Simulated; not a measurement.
# GeCl4, a composed functional: a self-consistent calculation at fixed positions

Program: an electronic-structure code (development build), plane waves with its own PAW datasets. The system is an isolated atom, molecule or cluster in a periodic box.

## Input

Lengths are in Å, energies in eV and positions fractional. Keys for the starting density, mixing and convergence are left out.

```yaml
crystal:
  lattice:
    - [10.96334, 0.0, 0.0]
    - [0.0, 11.431601, 0.0]
    - [0.0, 0.0, 11.348844]
  atoms:
    - { symbol: Ge, position: [0.442114798, 0.469936923, 0.473614102] }
    - { symbol: Cl, position: [0.368256421, 0.439532698, 0.652301921] }
    - { symbol: Cl, position: [0.387468675, 0.654819015, 0.412170605] }
    - { symbol: Cl, position: [0.359924178, 0.345180985, 0.347698079] }
    - { symbol: Cl, position: [0.640075822, 0.45389621, 0.470877446] }
kpoints:
  mp_grid: { grid: [1, 1, 1], shift: [0.0, 0.0, 0.0] }
magnetization:
  spin_polarized: false
scf:
  occupations: { method: gaussian, width: 0.0427 }
  lower_state_search: "off"
hamiltonian:
  pseudopotentials: { kind: paw }
  xc:
    exchange: { pbe: { weight: 1.0, kappa: 1.096, mu: 0.1339 } }
    correlation: { pbe: { weight: 1.0, beta: 0.035 } }
basis:
  ecutwfc: 420
```

## Result

- Free energy: -8533.0221 eV per cell, -1706.6044 eV per atom (its zero depends on the PAW datasets)
- Energy extrapolated to zero smearing: -8533.0221 eV per cell
- Valence electrons: 42
- k-points at the start of the run: 1
- Spin: not polarised

Electrons near each atom are the smooth valence density's integral over a sphere (radii in Å: Ge 1.40, Cl 1.28). The spheres may overlap, only waves up to 11 Å⁻¹ are summed, and the values aren't ionic charges.

| Atom | Electrons |
|---|---|
| Ge 1 | 13.10 |
| Cl 2 | 6.15 |
| Cl 3 | 6.11 |
| Cl 4 | 6.15 |
| Cl 5 | 6.17 |

Long-wave Fourier components of the smooth valence density, as its integral over the cell times exp(-iG·r), in electrons:

| h k l | d, Å | Re | Im |
|---|---|---|---|
| 0 1 0 | 11.432 | -33.3 | -6.85 |
| 0 0 1 | 11.349 | -33.1 | -6.93 |
| 1 0 0 | 10.963 | -30.5 | -14.0 |
| 0 1 1 | 8.054 | 26.7 | 7.28 |
| 0 1 -1 | 8.054 | 27.3 | 0.86 |
| 1 1 0 | 7.913 | 22.8 | 13.6 |
| 1 -1 0 | 7.913 | 26.5 | 4.91 |
| 1 0 1 | 7.885 | 22.5 | 13.8 |
| 1 0 -1 | 7.885 | 26.9 | 3.71 |
| 1 1 1 | 6.491 | -20.8 | -11.0 |
| 1 1 -1 | 6.491 | -20.4 | -5.81 |
| 1 -1 1 | 6.491 | -20.5 | -5.60 |
| 1 -1 -1 | 6.491 | -20.4 | -0.42 |
| 0 2 0 | 5.716 | 16.0 | 11.5 |

This state isn't known to be the ground state.
